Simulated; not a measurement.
# As3Ta, r2SCAN: a self-consistent calculation at fixed positions

Program: an electronic-structure code (development build), plane waves with its own PAW datasets. The cell is a known structure type with other elements put in, at an estimated volume. It was generated, and needn't be a real material.

## Input

Lengths are in Å, energies in eV and positions fractional. Keys for the starting density, mixing and convergence are left out.

```yaml
crystal:
  lattice:
    - [0.0, 4.007187, 0.0]
    - [4.007187, 0.0, 0.0]
    - [2.003594, 2.003594, -4.620424]
  atoms:
    - { symbol: As, position: [0.5, 0.5, 0.0] }
    - { symbol: Ta, position: [0.0, 0.0, 0.0] }
    - { symbol: As, position: [0.75, 0.25, 0.5] }
    - { symbol: As, position: [0.25, 0.75, 0.5] }
kpoints:
  mp_grid: { grid: [5, 5, 4], shift: [0.0, 0.0, 0.0] }
magnetization:
  spin_polarized: false
scf:
  occupations: { method: gaussian, width: 0.0119 }
  lower_state_search: "off"
hamiltonian:
  pseudopotentials: { kind: paw }
  xc: r2scan
basis:
  ecutwfc: 500
```

## Result

- Free energy: -24536.4104 eV per cell, -6134.1026 eV per atom (its zero depends on the PAW datasets)
- Energy extrapolated to zero smearing: -24536.4101 eV per cell
- Valence electrons: 58
- k-points at the start of the run: 33
- Spin: not polarised

Electrons near each atom are the smooth valence density's integral over a sphere (radii in Å: As 1.40, Ta 1.40). The spheres may overlap, only waves up to 11 Å⁻¹ are summed, and the values aren't ionic charges.

| Atom | Electrons |
|---|---|
| As 1 | 14.13 |
| Ta 2 | 10.88 |
| As 3 | 13.96 |
| As 4 | 13.96 |

Long-wave Fourier components of the smooth valence density, as its integral over the cell times exp(-iG·r), in electrons:

| h k l | d, Å | Re | Im |
|---|---|---|---|
| 0 0 1 | 4.620 | -2.96 | 0.00 |
| 0 1 0 | 3.676 | -3.32 | 0.00 |
| 0 1 1 | 3.676 | -3.33 | 0.00 |
| 1 0 0 | 3.676 | -3.32 | 0.00 |
| 1 0 1 | 3.676 | -3.33 | 0.00 |
| 1 1 1 | 2.833 | -3.62 | 0.00 |
| 1 -1 0 | 2.833 | -3.61 | 0.00 |
| 0 1 2 | 2.442 | -3.81 | 0.00 |
| 1 0 2 | 2.442 | -3.81 | 0.00 |
| 0 1 -1 | 2.442 | -3.81 | 0.00 |
| 1 0 -1 | 2.442 | -3.81 | 0.00 |
| 1 1 2 | 2.416 | 30.3 | 0.00 |
| 1 -1 1 | 2.416 | 30.3 | 0.00 |
| 1 -1 -1 | 2.416 | 30.3 | 0.00 |

This state isn't known to be the ground state.
